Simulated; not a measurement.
# Li3BrN, a composed functional: a self-consistent calculation at fixed positions

Program: an electronic-structure code (development build), plane waves with its own PAW datasets. The cell is a known structure type with other elements put in, at an estimated volume. It was generated, and needn't be a real material.

## Input

Lengths are in Å, energies in eV and positions fractional. Keys for the starting density, mixing and convergence are left out.

```yaml
crystal:
  lattice:
    - [4.085642, 0.0, 0.0]
    - [0.0, 4.085642, 0.0]
    - [0.0, 0.0, 4.085642]
  atoms:
    - { symbol: Li, position: [0.5, 0.0, 0.0] }
    - { symbol: Li, position: [0.0, 0.5, 0.0] }
    - { symbol: Li, position: [0.0, 0.0, 0.5] }
    - { symbol: Br, position: [0.5, 0.5, 0.5] }
    - { symbol: "N", position: [0.0, 0.0, 0.0] }
kpoints:
  mp_grid: { grid: [3, 3, 3], shift: [0, 0, 0] }
magnetization:
  spin_polarized: false
scf:
  occupations: { method: fermi_dirac, width: 0.0493 }
hamiltonian:
  pseudopotentials: { kind: paw }
  xc:
    exchange: pbe
    correlation: pbe
    exx: { coeff: 0.342, omega: 0.287 }
basis:
  ecutwfc: 420
```

## Result

The hybrid ran on the mesh above. Its free energy and density were then corrected to a 5×5×5 mesh, by adding the change that a PBE run showed between the two meshes.

- Free energy: -3785.9210 eV per cell, -757.1842 eV per atom (its zero depends on the PAW datasets)
- Valence electrons: 21
- k-points at the start of the run: 4
- Spin: not polarised

Electrons near each atom are the smooth valence density's integral over a sphere (radii in Å: Li 1.40, Br 1.40, N 1.02). The spheres may overlap, only waves up to 11 Å⁻¹ are summed, and the values aren't ionic charges.

| Atom | Electrons |
|---|---|
| Li 1 | 3.05 |
| Li 2 | 3.05 |
| Li 3 | 3.05 |
| Br 4 | 6.10 |
| N 5 | 4.66 |

Long-wave Fourier components of the smooth valence density, as its integral over the cell times exp(-iG·r), in electrons:

| h k l | d, Å | Re | Im |
|---|---|---|---|
| 0 0 1 | 4.086 | 2.14 | 0.00 |
| 0 1 0 | 4.086 | 2.14 | 0.00 |
| 1 0 0 | 4.086 | 2.14 | 0.00 |
| 0 1 1 | 2.889 | 4.25 | 0.00 |
| 0 1 -1 | 2.889 | 4.25 | 0.00 |
| 1 0 1 | 2.889 | 4.25 | 0.00 |
| 1 0 -1 | 2.889 | 4.25 | 0.00 |
| 1 1 0 | 2.889 | 4.25 | 0.00 |
| 1 -1 0 | 2.889 | 4.25 | 0.00 |
| 1 1 1 | 2.359 | -3.87 | 0.00 |
| 1 1 -1 | 2.359 | -3.87 | 0.00 |
| 1 -1 1 | 2.359 | -3.87 | 0.00 |
| 1 -1 -1 | 2.359 | -3.87 | 0.00 |
| 0 0 2 | 2.043 | 7.38 | 0.00 |

A later search on this cell and these settings reached a state 12 meV per atom lower, so the state above isn't the ground state.
